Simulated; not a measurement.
# H4Ti2Fe2MgN2Be2, a composed functional +U: a self-consistent calculation at fixed positions

Program: an electronic-structure code (development build), plane waves with its own PAW datasets. The cell is a stack of two films. It was generated, and needn't be a real material.

## Input

Lengths are in Å, energies in eV and positions fractional. Keys for the starting density, mixing and convergence are left out.

```yaml
crystal:
  lattice:
    - [4.934034, -0.053655, 0.031186]
    - [0.031715, -2.928956, 0.019758]
    - [0.050293, -0.053907, 7.979041]
  atoms:
    - { symbol: H, position: [0.363662, 0.379449, 0.189141] }
    - { symbol: Ti, position: [0.621724, 0.875721, 0.356595] }
    - { symbol: Ti, position: [0.106484, 0.884759, 0.099973] }
    - { symbol: H, position: [0.844196, 0.343553, 0.205654] }
    - { symbol: H, position: [0.305925, 0.901776, 0.487507] }
    - { symbol: H, position: [0.795419, 0.394108, 0.483644] }
    - { symbol: Fe, position: [0.584949, 0.40221, 0.06574] }
    - { symbol: Fe, position: [0.171851, 0.403222, 0.360354] }
    - { symbol: Mg, position: [0.934296, 0.710612, 0.784898] }
    - { symbol: "N", position: [0.209682, 0.231203, 0.879823] }
    - { symbol: "N", position: [0.691422, 0.254572, 0.636495] }
    - { symbol: Be, position: [0.560152, 0.288169, 0.883716] }
    - { symbol: Be, position: [0.316727, 0.252328, 0.693846] }
kpoints:
  mp_grid: { grid: [4, 6, 3], shift: [0.5, 0.5, 0.0] }
magnetization:
  spin_polarized: false
scf:
  occupations: { method: methfessel_paxton, width: 0.2083 }
  lower_state_search: "off"
hamiltonian:
  pseudopotentials: { kind: paw }
  xc: { exchange: { b88: 0.52, pbe: 0.48 }, correlation: pbe }
  hubbard:
    projectors: atomic
    sites:
      - { species: Fe, l: d, u_eff: 5.52 }
      - { species: Ti, l: d, u_eff: 1.27 }
basis:
  ecutwfc: 420
```

## Result

- Free energy: -16901.3923 eV per cell, -1300.1071 eV per atom (its zero depends on the PAW datasets)
- Energy extrapolated to zero smearing: -16901.3906 eV per cell
- Valence electrons: 84
- k-points at the start of the run: 36
- Spin: not polarised

Electrons near each atom are the smooth valence density's integral over a sphere (radii in Å: H 0.66, Ti 1.40, Fe 1.40, Mg 1.40, N 1.02, Be 1.31). The spheres may overlap, only waves up to 11 Å⁻¹ are summed, and the values aren't ionic charges.

| Atom | Electrons |
|---|---|
| H 1 | 0.81 |
| Ti 2 | 10.93 |
| Ti 3 | 11.08 |
| H 4 | 0.69 |
| H 5 | 0.66 |
| H 6 | 0.68 |
| Fe 7 | 16.58 |
| Fe 8 | 15.99 |
| Mg 9 | 9.52 |
| N 10 | 5.05 |
| N 11 | 4.76 |
| Be 12 | 5.49 |
| Be 13 | 2.84 |

Eigenvalues of the Hubbard occupation matrices (for one spin):

- Ti 2 3d: 0.28 0.28 0.39 0.47 0.51
- Ti 3 3d: 0.27 0.34 0.41 0.44 0.49
- Fe 7 3d: 0.43 0.82 0.87 0.91 0.93
- Fe 8 3d: 0.40 0.80 0.84 0.85 0.92

Long-wave Fourier components of the smooth valence density, as its integral over the cell times exp(-iG·r), in electrons:

| h k l | d, Å | Re | Im |
|---|---|---|---|
| 0 0 1 | 7.978 | 8.12 | -16.2 |
| 1 0 0 | 4.933 | 0.55 | -1.73 |
| 1 0 1 | 4.219 | -9.63 | 7.88 |
| 1 0 -1 | 4.173 | 5.29 | -5.20 |
| 0 0 2 | 3.989 | -0.68 | 6.61 |
| 1 0 2 | 3.121 | -0.62 | 7.25 |
| 1 0 -2 | 3.083 | -20.6 | -6.25 |
| 0 1 0 | 2.928 | -10.7 | -5.35 |
| 0 1 1 | 2.761 | -4.82 | 2.53 |
| 0 1 -1 | 2.737 | 1.33 | -3.45 |
| 0 0 3 | 2.659 | 11.3 | -25.0 |
| 1 1 0 | 2.542 | -2.46 | 10.2 |
| 1 -1 0 | 2.494 | 7.00 | -7.35 |
| 2 0 0 | 2.466 | -0.31 | -26.2 |

This state isn't known to be the ground state.
